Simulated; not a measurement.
# Li2Co2O4, r2SCAN: a self-consistent calculation at fixed positions

Program: an electronic-structure code (development build), plane waves with its own PAW datasets. The cell is strained, with displaced atoms. It was generated, and needn't be a real material.

## Input

Lengths are in Å, energies in eV and positions fractional. Keys for the starting density, mixing and convergence are left out.

```yaml
crystal:
  lattice:
    - [4.019173, 2.354638, 0.183039]
    - [-1.35218, 2.376212, 0.039009]
    - [0.126053, -1.436416, 4.723361]
  atoms:
    - { symbol: Li, position: [0.00091, 0.9668, 0.018409] }
    - { symbol: Li, position: [0.531524, 0.433071, 0.986515] }
    - { symbol: Co, position: [0.280282, 0.749036, 0.481616], spin: 3.0 }
    - { symbol: Co, position: [0.730849, 0.261005, 0.529385], spin: 3.0 }
    - { symbol: O, position: [0.147157, 0.292779, 0.723173] }
    - { symbol: O, position: [0.574272, 0.835652, 0.722833] }
    - { symbol: O, position: [0.332864, 0.134202, 0.290882] }
    - { symbol: O, position: [0.894578, 0.652683, 0.253237] }
kpoints:
  mp_grid: { grid: [4, 7, 4], shift: [0.0, 0.0, 0.0] }
magnetization:
  spin_polarized: true
scf:
  occupations: { method: methfessel_paxton, width: 0.0527 }
hamiltonian:
  pseudopotentials: { kind: paw }
  xc: r2scan
basis:
  ecutwfc: 500
```

## Result

- Free energy: -12947.3110 eV per cell, -1618.4139 eV per atom (its zero depends on the PAW datasets)
- Energy extrapolated to zero smearing: -12947.3110 eV per cell
- Valence electrons: 64
- k-points at the start of the run: 58
- Spin: collinear
- Total spin moment of the cell: about 0.0 μB

Electrons near each atom are the smooth valence density's integral over a sphere (radii in Å: Li 1.40, Co 1.39, O 0.95). The spheres may overlap, only waves up to 11 Å⁻¹ are summed, and the values aren't ionic charges. The spin moments are the program's own, from other spheres that don't overlap.

| Atom | Electrons | Spin moment, μB |
|---|---|---|
| Li 1 | 4.29 | 0.00 |
| Li 2 | 3.94 | 0.00 |
| Co 3 | 19.76 | -0.02 |
| Co 4 | 17.58 | 0.07 |
| O 5 | 5.77 | 0.04 |
| O 6 | 5.95 | 0.03 |
| O 7 | 6.01 | -0.08 |
| O 8 | 5.75 | -0.02 |

Long-wave Fourier components of the smooth valence density, as its integral over the cell times exp(-iG·r), in electrons:

| h k l | d, Å | Re | Im |
|---|---|---|---|
| 0 0 1 | 4.761 | -27.7 | 0.91 |
| 1 0 0 | 4.644 | -4.40 | -2.63 |
| 1 0 -1 | 3.479 | 8.24 | 4.92 |
| 1 0 1 | 3.189 | 1.51 | -1.57 |
| 0 1 0 | 2.646 | 0.66 | -0.45 |
| 0 1 -1 | 2.608 | -4.21 | 0.03 |
| 0 0 2 | 2.381 | 9.99 | -2.07 |
| 2 0 0 | 2.322 | -17.0 | 1.01 |
| 1 1 -1 | 2.312 | -19.0 | 1.51 |
| 1 -1 0 | 2.308 | -14.8 | -1.81 |
| 1 1 0 | 2.290 | 10.9 | -3.72 |
| 1 -1 1 | 2.238 | 10.3 | -1.72 |
| 1 0 -2 | 2.197 | -10.4 | 2.69 |
| 2 0 -1 | 2.162 | 9.43 | -2.88 |

This state isn't known to be the ground state.
